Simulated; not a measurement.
# Rh2FeC6N6, a composed functional: a self-consistent calculation at fixed positions

Program: an electronic-structure code (development build), plane waves with its own PAW datasets. The cell is a known structure type with other elements put in, at an estimated volume. It was generated, and needn't be a real material.

## Input

Lengths are in Å, energies in eV and positions fractional. Keys for the starting density, mixing and convergence are left out.

```yaml
crystal:
  lattice:
    - [0.0, 5.134091, 5.134091]
    - [5.134091, 0.0, 5.134091]
    - [5.134091, 5.134091, 0.0]
  atoms:
    - { symbol: Rh, position: [0.5, 0.5, 0.5] }
    - { symbol: Rh, position: [0.25, 0.25, 0.25] }
    - { symbol: Fe, position: [0.0, 0.0, 0.0] }
    - { symbol: C, position: [0.81, 0.19, 0.19] }
    - { symbol: C, position: [0.81, 0.19, 0.81] }
    - { symbol: C, position: [0.19, 0.81, 0.81] }
    - { symbol: C, position: [0.19, 0.81, 0.19] }
    - { symbol: C, position: [0.81, 0.81, 0.19] }
    - { symbol: C, position: [0.19, 0.19, 0.81] }
    - { symbol: "N", position: [0.69, 0.31, 0.31] }
    - { symbol: "N", position: [0.69, 0.31, 0.69] }
    - { symbol: "N", position: [0.31, 0.69, 0.69] }
    - { symbol: "N", position: [0.31, 0.69, 0.31] }
    - { symbol: "N", position: [0.69, 0.69, 0.31] }
    - { symbol: "N", position: [0.31, 0.31, 0.69] }
kpoints:
  mp_grid: { grid: [3, 3, 3], shift: [0.0, 0.0, 0.0] }
magnetization:
  spin_polarized: false
scf:
  occupations: { method: fermi_dirac }
  lower_state_search: "off"
hamiltonian:
  pseudopotentials: { kind: paw }
  xc: { exchange: r2scan, correlation: pbesol }
basis:
  ecutwfc: 500
```

## Result

- Free energy: -21155.9870 eV per cell, -1410.3991 eV per atom (its zero depends on the PAW datasets)
- Energy extrapolated to zero smearing: -21155.7373 eV per cell
- Valence electrons: 104
- k-points at the start of the run: 4
- Spin: not polarised

Electrons near each atom are the smooth valence density's integral over a sphere (radii in Å: Rh 1.40, Fe 1.40, C 1.06, N 1.02). The spheres may overlap, only waves up to 11 Å⁻¹ are summed, and the values aren't ionic charges.

| Atom | Electrons |
|---|---|
| Rh 1 | 17.19 |
| Rh 2 | 15.54 |
| Fe 3 | 17.01 |
| C 4 | 4.33 |
| C 5 | 4.33 |
| C 6 | 4.33 |
| C 7 | 4.33 |
| C 8 | 4.33 |
| C 9 | 4.33 |
| N 10 | 5.30 |
| N 11 | 5.30 |
| N 12 | 5.30 |
| N 13 | 5.30 |
| N 14 | 5.30 |
| N 15 | 5.30 |

Long-wave Fourier components of the smooth valence density, as its integral over the cell times exp(-iG·r), in electrons:

| h k l | d, Å | Re | Im |
|---|---|---|---|
| 0 0 1 | 5.928 | -2.65 | -14.7 |
| 0 1 0 | 5.928 | -2.65 | -14.7 |
| 1 0 0 | 5.928 | -2.65 | -14.7 |
| 1 1 1 | 5.928 | -2.65 | 14.7 |
| 0 1 1 | 5.134 | 33.3 | 0.00 |
| 1 0 1 | 5.134 | 33.3 | 0.00 |
| 1 1 0 | 5.134 | 33.3 | 0.00 |
| 0 1 -1 | 3.630 | 30.9 | 0.00 |
| 1 0 -1 | 3.630 | 30.9 | 0.00 |
| 1 1 2 | 3.630 | 30.9 | 0.00 |
| 1 2 1 | 3.630 | 30.9 | 0.00 |
| 1 -1 0 | 3.630 | 30.9 | 0.00 |
| 2 1 1 | 3.630 | 30.9 | 0.00 |
| 0 1 2 | 3.096 | 1.35 | 11.0 |

This state isn't known to be the ground state.
